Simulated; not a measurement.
# Zr2Au4Cu2, a composed functional: a self-consistent calculation at fixed positions

Program: an electronic-structure code (development build), plane waves with its own PAW datasets. The cell is a known structure type with other elements put in, then strained and with its atoms displaced. It was generated, and needn't be a real material.

## Input

Lengths are in Å, energies in eV and positions fractional. Keys for the starting density, mixing and convergence are left out.

```yaml
crystal:
  lattice:
    - [3.649525, 0.003216, -0.012758]
    - [0.003216, 3.603379, 0.001645]
    - [-0.032369, 0.004173, 9.238377]
  atoms:
    - { symbol: Zr, position: [0.236135, 0.245546, 0.245793] }
    - { symbol: Zr, position: [0.751559, 0.734324, 0.763083] }
    - { symbol: Au, position: [0.737638, 0.239297, 0.00289] }
    - { symbol: Au, position: [0.257066, 0.750276, 0.994802] }
    - { symbol: Au, position: [0.773459, 0.735261, 0.338832] }
    - { symbol: Au, position: [0.235605, 0.242689, 0.666024] }
    - { symbol: Cu, position: [0.729939, 0.236013, 0.501015] }
    - { symbol: Cu, position: [0.253478, 0.754802, 0.498657] }
kpoints:
  mp_grid: { grid: [4, 4, 1], shift: [0, 0, 0] }
magnetization:
  spin_polarized: false
scf:
  occupations: { method: fermi_dirac, width: 0.0615 }
hamiltonian:
  pseudopotentials: { kind: paw }
  xc: { exchange: pbesol, correlation: pbesol, exx: { coeff: 0.358 } }
basis:
  ecutwfc: 420
```

## Result

The hybrid ran on the mesh above. Its free energy and density were then corrected to a 5×5×2 mesh, by adding the change that a PBEsol run showed between the two meshes.

- Free energy: -73766.2248 eV per cell, -9220.7781 eV per atom (its zero depends on the PAW datasets)
- Valence electrons: 138
- k-points at the start of the run: 10
- Spin: not polarised

Electrons near each atom are the smooth valence density's integral over a sphere (radii in Å: Zr 1.40, Au 1.40, Cu 1.40). The spheres may overlap, only waves up to 11 Å⁻¹ are summed, and the values aren't ionic charges.

| Atom | Electrons |
|---|---|
| Zr 1 | 10.11 |
| Zr 2 | 10.14 |
| Au 3 | 18.29 |
| Au 4 | 18.29 |
| Au 5 | 18.52 |
| Au 6 | 18.47 |
| Cu 7 | 19.50 |
| Cu 8 | 19.53 |

Long-wave Fourier components of the smooth valence density, as its integral over the cell times exp(-iG·r), in electrons:

| h k l | d, Å | Re | Im |
|---|---|---|---|
| 0 0 1 | 9.238 | -18.3 | 0.47 |
| 0 0 2 | 4.619 | 33.0 | 1.91 |
| 1 0 0 | 3.650 | -0.05 | -0.22 |
| 0 1 0 | 3.603 | 1.65 | 0.01 |
| 1 0 -1 | 3.402 | -10.1 | 1.33 |
| 1 0 1 | 3.386 | 8.30 | -0.95 |
| 0 1 1 | 3.358 | 7.73 | 0.71 |
| 0 1 -1 | 3.356 | -9.02 | -0.64 |
| 0 0 3 | 3.079 | 16.3 | -0.50 |
| 1 0 -2 | 2.873 | 14.0 | -0.04 |
| 1 0 2 | 2.854 | -24.4 | 1.17 |
| 0 1 2 | 2.842 | -19.2 | -0.73 |
| 0 1 -2 | 2.840 | 25.3 | 2.26 |
| 1 1 0 | 2.566 | 17.3 | 1.38 |

This state isn't known to be the ground state.
